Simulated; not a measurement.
# Sb4Nb2P, revPBE: a self-consistent calculation at fixed positions

Program: an electronic-structure code (development build), plane waves with its own PAW datasets. The cell is a crystal's, with a point defect. It was generated, and needn't be a real material.

## Input

Lengths are in Å, energies in eV and positions fractional. Keys for the starting density, mixing and convergence are left out.

```yaml
crystal:
  lattice:
    - [-0.001671, 4.006311, 0.105953]
    - [5.258701, -2.005507, -0.060987]
    - [-0.964894, 1.793471, -7.569507]
  atoms:
    - { symbol: Sb, position: [0.377248, 0.641459, 0.878688] }
    - { symbol: Sb, position: [0.542657, 0.32348, 0.106989] }
    - { symbol: Sb, position: [0.85353, 0.238061, 0.546073] }
    - { symbol: Sb, position: [0.188651, 0.76015, 0.474212] }
    - { symbol: Nb, position: [0.127463, 0.130446, 0.807902] }
    - { symbol: Nb, position: [0.87571, 0.90946, 0.197554] }
    - { symbol: P, position: [0.439464, 0.461005, 0.423172] }
kpoints:
  mp_grid: { grid: [5, 4, 3], shift: [0.0, 0.0, 0.5] }
magnetization:
  spin_polarized: false
scf:
  occupations: { method: fermi_dirac }
  lower_state_search: "off"
hamiltonian:
  pseudopotentials: { kind: paw }
  xc: revpbe
basis:
  ecutwfc: 420
```

## Result

- Free energy: -35830.7473 eV per cell, -5118.6782 eV per atom (its zero depends on the PAW datasets)
- Energy extrapolated to zero smearing: -35830.6498 eV per cell
- Valence electrons: 91
- k-points at the start of the run: 31
- Spin: not polarised

Electrons near each atom are the smooth valence density's integral over a sphere (radii in Å: Sb 1.40, Nb 1.40, P 1.39). The spheres may overlap, only waves up to 11 Å⁻¹ are summed, and the values aren't ionic charges.

| Atom | Electrons |
|---|---|
| Sb 1 | 13.08 |
| Sb 2 | 13.19 |
| Sb 3 | 13.37 |
| Sb 4 | 13.40 |
| Nb 5 | 11.21 |
| Nb 6 | 11.07 |
| P 7 | 5.09 |

Long-wave Fourier components of the smooth valence density, as its integral over the cell times exp(-iG·r), in electrons:

| h k l | d, Å | Re | Im |
|---|---|---|---|
| 0 0 1 | 7.616 | -1.84 | 0.53 |
| 0 1 0 | 5.217 | 0.68 | -4.28 |
| 0 1 -1 | 4.577 | -6.74 | -0.26 |
| 0 1 1 | 4.075 | -0.07 | -3.72 |
| 0 0 2 | 3.808 | 10.2 | 0.48 |
| 1 0 0 | 3.702 | 2.04 | -6.91 |
| 1 -1 0 | 3.643 | 2.80 | 4.73 |
| 1 -1 1 | 3.633 | 6.22 | -5.84 |
| 1 0 1 | 3.544 | -3.64 | 2.12 |
| 0 1 -2 | 3.276 | 7.56 | 4.33 |
| 1 0 -1 | 3.150 | -27.1 | -3.60 |
| 1 -1 -1 | 3.023 | 30.6 | 0.90 |
| 1 -1 2 | 3.006 | -34.3 | -0.83 |
| 0 1 2 | 2.909 | -24.6 | -3.49 |

This state isn't known to be the ground state.
